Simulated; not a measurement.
# Hg4O3, r2SCAN: a self-consistent calculation at fixed positions

Program: an electronic-structure code (development build), plane waves with its own PAW datasets. The cell is a crystal's, with a point defect. It was generated, and needn't be a real material.

## Input

Lengths are in Å, energies in eV and positions fractional. Keys for the starting density, mixing and convergence are left out.

```yaml
crystal:
  lattice:
    - [5.659096, 3.260697, -0.005472]
    - [-1.879779, 3.24929, -0.003506]
    - [-0.001574, -0.007392, 6.062187]
  atoms:
    - { symbol: Hg, position: [0.145482, 0.457046, 0.003142] }
    - { symbol: Hg, position: [0.688376, 0.005224, 0.966133] }
    - { symbol: Hg, position: [0.330403, 0.023167, 0.48289] }
    - { symbol: Hg, position: [0.819928, 0.500542, 0.53026] }
    - { symbol: O, position: [0.182548, 0.560561, 0.387775] }
    - { symbol: O, position: [0.327887, 0.008202, 0.875888] }
    - { symbol: O, position: [0.830796, 0.54404, 0.905871] }
kpoints:
  mp_grid: { grid: [3, 5, 3], shift: [0.5, 0.0, 0.5] }
magnetization:
  spin_polarized: false
scf:
  occupations: { method: fermi_dirac, width: 0.0326 }
  lower_state_search: "off"
hamiltonian:
  pseudopotentials: { kind: paw }
  xc: r2scan
basis:
  ecutwfc: 500
```

## Result

- Free energy: -57009.1874 eV per cell, -8144.1696 eV per atom (its zero depends on the PAW datasets)
- Energy extrapolated to zero smearing: -57009.1841 eV per cell
- Valence electrons: 98
- k-points at the start of the run: 23
- Spin: not polarised

Electrons near each atom are the smooth valence density's integral over a sphere (radii in Å: Hg 1.40, O 0.95). The spheres may overlap, only waves up to 11 Å⁻¹ are summed, and the values aren't ionic charges.

| Atom | Electrons |
|---|---|
| Hg 1 | 18.49 |
| Hg 2 | 18.58 |
| Hg 3 | 18.50 |
| Hg 4 | 18.48 |
| O 5 | 5.54 |
| O 6 | 5.49 |
| O 7 | 5.65 |

Long-wave Fourier components of the smooth valence density, as its integral over the cell times exp(-iG·r), in electrons:

| h k l | d, Å | Re | Im |
|---|---|---|---|
| 1 0 0 | 6.531 | 5.52 | -2.35 |
| 0 0 1 | 6.062 | 4.34 | 8.22 |
| 1 0 -1 | 4.447 | 13.4 | 6.69 |
| 1 0 1 | 4.439 | -6.37 | 4.40 |
| 0 1 0 | 3.754 | -4.25 | -3.46 |
| 2 0 0 | 3.266 | -36.8 | 3.74 |
| 1 -1 0 | 3.257 | -27.3 | -5.67 |
| 1 1 0 | 3.252 | -34.9 | -4.88 |
| 0 1 -1 | 3.194 | 2.72 | -5.22 |
| 0 1 1 | 3.189 | 3.50 | 0.26 |
| 0 0 2 | 3.031 | 50.5 | 15.8 |
| 2 0 -1 | 2.877 | 6.79 | -27.4 |
| 2 0 1 | 2.873 | -4.70 | -34.6 |
| 1 -1 1 | 2.870 | 5.88 | 34.0 |

This state isn't known to be the ground state.
